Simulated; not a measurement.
# Ni3Ti, PBE: a self-consistent calculation at fixed positions

Program: an electronic-structure code (development build), plane waves with its own PAW datasets. The cell is a known structure type with other elements put in, at an estimated volume. It was generated, and needn't be a real material.

## Input

Lengths are in Å, energies in eV and positions fractional. Keys for the starting density, mixing and convergence are left out.

```yaml
crystal:
  lattice:
    - [3.639447, 0.0, 0.0]
    - [0.0, 3.639447, 0.0]
    - [0.0, 0.0, 3.639447]
  atoms:
    - { symbol: Ni, position: [0.0, 0.5, 0.5] }
    - { symbol: Ni, position: [0.5, 0.0, 0.5] }
    - { symbol: Ni, position: [0.5, 0.5, 0.0] }
    - { symbol: Ti, position: [0.0, 0.0, 0.0] }
kpoints:
  mp_grid: { grid: [5, 5, 5], shift: [0.5, 0.5, 0.5] }
magnetization:
  spin_polarized: false
scf:
  occupations: { method: cold, width: 0.0547 }
  lower_state_search: "off"
hamiltonian:
  pseudopotentials: { kind: paw }
  xc: pbe
basis:
  ecutwfc: 420
```

## Result

- Free energy: -20020.7173 eV per cell, -5005.1793 eV per atom (its zero depends on the PAW datasets)
- Energy extrapolated to zero smearing: -20020.7166 eV per cell
- Valence electrons: 66
- k-points at the start of the run: 10
- Spin: not polarised

Electrons near each atom are the smooth valence density's integral over a sphere (radii in Å: Ni 1.38, Ti 1.40). The spheres may overlap, only waves up to 11 Å⁻¹ are summed, and the values aren't ionic charges.

| Atom | Electrons |
|---|---|
| Ni 1 | 17.90 |
| Ni 2 | 17.90 |
| Ni 3 | 17.90 |
| Ti 4 | 11.30 |

Long-wave Fourier components of the smooth valence density, as the integral over the cell of the density times exp(-iG·r), in electrons:

| h k l | d, Å | Re | Im |
|---|---|---|---|
| 0 0 1 | 3.639 | -6.44 | 0.00 |
| 0 1 0 | 3.639 | -6.44 | 0.00 |
| 1 0 0 | 3.639 | -6.44 | 0.00 |
| 0 1 1 | 2.574 | -6.18 | 0.00 |
| 0 1 -1 | 2.574 | -6.18 | 0.00 |
| 1 0 1 | 2.574 | -6.18 | 0.00 |
| 1 0 -1 | 2.574 | -6.18 | 0.00 |
| 1 1 0 | 2.574 | -6.18 | 0.00 |
| 1 -1 0 | 2.574 | -6.18 | 0.00 |
| 1 1 1 | 2.101 | 37.6 | 0.00 |
| 1 1 -1 | 2.101 | 37.6 | 0.00 |
| 1 -1 1 | 2.101 | 37.6 | 0.00 |
| 1 -1 -1 | 2.101 | 37.6 | 0.00 |
| 0 0 2 | 1.820 | 33.0 | 0.00 |

This state isn't known to be the ground state. Spin polarisation was switched off, and a magnetic state may lie much lower.
